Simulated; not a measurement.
# Bi2Ag2K4, PBE: a self-consistent calculation at fixed positions

Program: an electronic-structure code (development build), plane waves with its own PAW datasets. The cell is strained, with displaced atoms. It was generated, and needn't be a real material.

## Input

Lengths are in Å, energies in eV and positions fractional. Keys for the starting density, mixing and convergence are left out.

```yaml
crystal:
  lattice:
    - [5.414556, 4.140207, 0.072093]
    - [5.426815, -4.155654, -0.029487]
    - [-0.025539, -0.07673, -6.327651]
  atoms:
    - { symbol: Bi, position: [0.238901, 0.766152, 0.706108] }
    - { symbol: Bi, position: [0.742612, 0.199417, 0.198749] }
    - { symbol: Ag, position: [0.497606, 0.511628, 0.993251] }
    - { symbol: Ag, position: [0.518805, 0.53794, 0.55053] }
    - { symbol: K, position: [0.650774, 0.972648, 0.725092] }
    - { symbol: K, position: [0.346937, 0.024006, 0.215405] }
    - { symbol: K, position: [0.987801, 0.673705, 0.22401] }
    - { symbol: K, position: [0.04816, 0.287986, 0.69525] }
kpoints:
  mp_grid: { grid: [3, 3, 3], shift: [0.5, 0.0, 0.5] }
magnetization:
  spin_polarized: false
scf:
  occupations: { method: fermi_dirac }
  lower_state_search: "off"
hamiltonian:
  pseudopotentials: { kind: paw }
  xc: pbe
basis:
  ecutwfc: 420
```

## Result

- Free energy: -46126.6149 eV per cell, -5765.8269 eV per atom (its zero depends on the PAW datasets)
- Energy extrapolated to zero smearing: -46126.6140 eV per cell
- Valence electrons: 104
- k-points at the start of the run: 14
- Spin: not polarised

Electrons near each atom are the smooth valence density's integral over a sphere (radii in Å: Bi 1.40, Ag 1.40, K 1.40). The spheres may overlap, only waves up to 11 Å⁻¹ are summed, and the values aren't ionic charges.

| Atom | Electrons |
|---|---|
| Bi 1 | 13.11 |
| Bi 2 | 12.95 |
| Ag 3 | 18.08 |
| Ag 4 | 18.18 |
| K 5 | 7.85 |
| K 6 | 7.86 |
| K 7 | 7.83 |
| K 8 | 7.83 |

Long-wave Fourier components of the smooth valence density, as the integral over the cell of the density times exp(-iG·r), in electrons:

| h k l | d, Å | Re | Im |
|---|---|---|---|
| 0 1 0 | 6.597 | -18.9 | 5.43 |
| 1 0 0 | 6.578 | -28.2 | 0.08 |
| 0 0 1 | 6.326 | 0.57 | 5.97 |
| 1 1 0 | 5.420 | 38.3 | -3.06 |
| 1 0 -1 | 4.616 | -15.2 | 8.34 |
| 0 1 1 | 4.599 | -12.3 | -12.2 |
| 0 1 -1 | 4.533 | 12.3 | 0.02 |
| 1 0 1 | 4.505 | 9.92 | -1.69 |
| 1 -1 0 | 4.147 | 1.81 | 4.72 |
| 1 1 -1 | 4.133 | -4.92 | 0.56 |
| 1 1 1 | 4.100 | 9.27 | 12.2 |
| 1 -1 -1 | 3.508 | 17.0 | -11.0 |
| 1 -1 1 | 3.430 | -17.2 | 3.23 |
| 1 2 0 | 3.317 | -33.3 | 10.0 |

This state isn't known to be the ground state.
